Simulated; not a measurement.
# Zn5As4, r2SCAN0: a self-consistent calculation at fixed positions

Program: an electronic-structure code (development build), plane waves with its own PAW datasets. The cell is a crystal's, with a point defect. It was generated, and needn't be a real material.

## Input

Lengths are in Å, energies in eV and positions fractional. Keys for the starting density, mixing and convergence are left out.

```yaml
crystal:
  lattice:
    - [5.930504, -0.165232, -0.081254]
    - [-0.165232, 6.102076, 0.106362]
    - [-0.081254, 0.106362, 6.173193]
  atoms:
    - { symbol: Zn, position: [0.976626, 0.504227, 0.045179] }
    - { symbol: Zn, position: [0.47402, 0.030059, 0.544186] }
    - { symbol: Zn, position: [0.034617, 0.979477, 0.526126] }
    - { symbol: Zn, position: [0.491315, 0.984107, 0.994712] }
    - { symbol: Zn, position: [0.523052, 0.474217, 0.01224] }
    - { symbol: As, position: [0.249076, 0.278161, 0.224656] }
    - { symbol: As, position: [0.245515, 0.749834, 0.717289] }
    - { symbol: As, position: [0.70056, 0.704978, 0.251369] }
    - { symbol: As, position: [0.755088, 0.262744, 0.772227] }
kpoints:
  mp_grid: { grid: [2, 2, 2], shift: [0, 0, 0] }
magnetization:
  spin_polarized: false
scf:
  occupations: { method: fermi_dirac }
hamiltonian:
  pseudopotentials: { kind: paw }
  xc: r2scan0
basis:
  ecutwfc: 500
```

## Result

The hybrid ran on the mesh above. Its free energy and density were then corrected to a 3×3×3 mesh, by adding the change that an r2SCAN run showed between the two meshes.

- Free energy: -36073.4292 eV per cell, -4008.1588 eV per atom (its zero depends on the PAW datasets)
- Valence electrons: 120
- k-points at the start of the run: 8
- Spin: not polarised

Electrons near each atom are the smooth valence density's integral over a sphere (radii in Å: Zn 1.40, As 1.40). The spheres may overlap, only waves up to 11 Å⁻¹ are summed, and the values aren't ionic charges.

| Atom | Electrons |
|---|---|
| Zn 1 | 11.18 |
| Zn 2 | 11.15 |
| Zn 3 | 11.13 |
| Zn 4 | 11.10 |
| Zn 5 | 11.45 |
| As 6 | 14.00 |
| As 7 | 14.16 |
| As 8 | 14.01 |
| As 9 | 14.04 |

Long-wave Fourier components of the smooth valence density, as its integral over the cell times exp(-iG·r), in electrons:

| h k l | d, Å | Re | Im |
|---|---|---|---|
| 0 0 1 | 6.169 | 12.1 | 1.09 |
| 0 1 0 | 6.093 | 3.33 | -1.26 |
| 1 0 0 | 5.922 | -14.0 | -2.18 |
| 0 1 1 | 4.409 | -28.4 | 6.68 |
| 1 -1 0 | 4.367 | -10.4 | -9.42 |
| 1 0 -1 | 4.328 | -11.1 | 7.18 |
| 0 1 -1 | 4.264 | -28.4 | -18.7 |
| 1 0 1 | 4.219 | -9.40 | 9.02 |
| 1 1 0 | 4.136 | -7.30 | -8.80 |
| 1 -1 -1 | 3.638 | -10.8 | 46.4 |
| 1 -1 1 | 3.494 | -2.93 | -40.2 |
| 1 1 1 | 3.443 | -14.6 | 40.1 |
| 1 1 -1 | 3.427 | -7.51 | -43.1 |
| 0 0 2 | 3.084 | 0.33 | -17.1 |

This state isn't known to be the ground state.
